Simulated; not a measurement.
# IrLiGa2, PBE: a self-consistent calculation at fixed positions

Program: an electronic-structure code (development build), plane waves with its own PAW datasets. The cell is strained, with displaced atoms. It was generated, and needn't be a real material.

## Input

Lengths are in Å, energies in eV and positions fractional. Keys for the starting density, mixing and convergence are left out.

```yaml
crystal:
  lattice:
    - [-0.008923, 2.996152, 2.997952]
    - [2.988136, 0.00263, 2.986399]
    - [2.990164, 2.986627, 0.000602]
  atoms:
    - { symbol: Ir, position: [0.014099, 0.98026, 0.004995] }
    - { symbol: Li, position: [0.493506, 0.502225, 0.468543] }
    - { symbol: Ga, position: [0.254943, 0.265297, 0.20794] }
    - { symbol: Ga, position: [0.768112, 0.745424, 0.751644] }
kpoints:
  mp_grid: { grid: [5, 5, 5], shift: [0.5, 0.5, 0.5] }
magnetization:
  spin_polarized: false
scf:
  occupations: { method: fermi_dirac, width: 0.0807 }
  lower_state_search: "off"
hamiltonian:
  pseudopotentials: { kind: paw }
  xc: pbe
basis:
  ecutwfc: 420
```

## Result

- Free energy: -19707.7814 eV per cell, -4926.9454 eV per atom (its zero depends on the PAW datasets)
- Energy extrapolated to zero smearing: -19707.7628 eV per cell
- Valence electrons: 46
- k-points at the start of the run: 63
- Spin: not polarised

Electrons near each atom are the smooth valence density's integral over a sphere (radii in Å: Ir 1.40, Li 1.40, Ga 1.40). The spheres may overlap, only waves up to 11 Å⁻¹ are summed, and the values aren't ionic charges.

| Atom | Electrons |
|---|---|
| Ir 1 | 16.27 |
| Li 2 | 3.28 |
| Ga 3 | 12.41 |
| Ga 4 | 12.38 |

Long-wave Fourier components of the smooth valence density, as its integral over the cell times exp(-iG·r), in electrons:

| h k l | d, Å | Re | Im |
|---|---|---|---|
| 1 0 0 | 3.466 | 10.1 | -1.16 |
| 1 1 1 | 3.453 | 7.07 | -0.47 |
| 0 0 1 | 3.452 | 12.0 | -0.45 |
| 0 1 0 | 3.448 | 7.97 | 1.49 |
| 0 1 1 | 2.994 | -6.23 | -0.41 |
| 1 1 0 | 2.992 | -6.18 | 2.34 |
| 1 0 1 | 2.990 | -6.09 | -1.73 |
| 1 0 -1 | 2.120 | 21.9 | -3.46 |
| 2 1 1 | 2.119 | 21.9 | -0.86 |
| 1 -1 0 | 2.118 | 22.0 | -1.78 |
| 1 1 2 | 2.113 | 21.4 | 2.52 |
| 1 2 1 | 2.112 | 22.0 | 0.92 |
| 0 1 -1 | 2.111 | 21.5 | -1.63 |
| 1 -1 -1 | 1.808 | 3.55 | -0.70 |

This state isn't known to be the ground state.
